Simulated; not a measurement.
# TiO2Ca2Cl2, r2SCAN: a self-consistent calculation at fixed positions

Program: an electronic-structure code (development build), plane waves with its own PAW datasets. The cell is a known structure type with other elements put in, at an estimated volume. It was generated, and needn't be a real material.

## Input

Lengths are in Å, energies in eV and positions fractional. Keys for the starting density, mixing and convergence are left out.

```yaml
crystal:
  lattice:
    - [0.0, 3.87869694, 0.0]
    - [3.87869694, 0.0, 0.0]
    - [1.93934847, 1.93934847, -7.51209152]
  atoms:
    - { symbol: Ti, position: [0.0, 0.0, 0.0] }
    - { symbol: O, position: [0.5, 0.0, 0.0] }
    - { symbol: O, position: [0.0, 0.5, 0.0] }
    - { symbol: Ca, position: [0.3957, 0.3957, 0.2086] }
    - { symbol: Ca, position: [0.6043, 0.6043, 0.7914] }
    - { symbol: Cl, position: [0.1826, 0.1826, 0.6348] }
    - { symbol: Cl, position: [0.8174, 0.8174, 0.3652] }
kpoints:
  mp_grid: { grid: [5, 5, 3], shift: [0.0, 0.0, 0.5] }
magnetization:
  spin_polarized: false
scf:
  occupations: { method: fermi_dirac, width: 0.0249 }
  lower_state_search: "off"
hamiltonian:
  pseudopotentials: { kind: paw }
  xc: r2scan
basis:
  ecutwfc: 500
```

## Result

- Free energy: -9465.0375 eV per cell, -1352.1482 eV per atom (its zero depends on the PAW datasets)
- Energy extrapolated to zero smearing: -9465.0342 eV per cell
- Valence electrons: 58
- k-points at the start of the run: 24
- Spin: not polarised

Electrons near each atom are the smooth valence density's integral over a sphere (radii in Å: Ti 1.40, O 0.95, Ca 1.40, Cl 1.28). The spheres may overlap, only waves up to 11 Å⁻¹ are summed, and the values aren't ionic charges.

| Atom | Electrons |
|---|---|
| Ti 1 | 11.94 |
| O 2 | 5.82 |
| O 3 | 5.82 |
| Ca 4 | 8.50 |
| Ca 5 | 8.50 |
| Cl 6 | 6.28 |
| Cl 7 | 6.28 |

Long-wave Fourier components of the smooth valence density, as its integral over the cell times exp(-iG·r), in electrons:

| h k l | d, Å | Re | Im |
|---|---|---|---|
| 0 0 1 | 7.512 | 18.7 | 0.00 |
| 0 0 2 | 3.756 | 6.20 | 0.00 |
| 0 1 0 | 3.756 | 1.81 | 0.00 |
| 0 1 1 | 3.756 | 1.81 | 0.00 |
| 1 0 0 | 3.756 | 1.81 | 0.00 |
| 1 0 1 | 3.756 | 1.81 | 0.00 |
| 0 1 2 | 3.067 | 4.86 | 0.00 |
| 0 1 -1 | 3.067 | 4.86 | 0.00 |
| 1 0 2 | 3.067 | 4.86 | 0.00 |
| 1 0 -1 | 3.067 | 4.86 | 0.00 |
| 1 1 1 | 2.743 | 14.7 | 0.00 |
| 1 -1 0 | 2.743 | 14.7 | 0.00 |
| 1 1 0 | 2.576 | -2.75 | 0.00 |
| 1 1 2 | 2.576 | -2.75 | 0.00 |

This state isn't known to be the ground state.
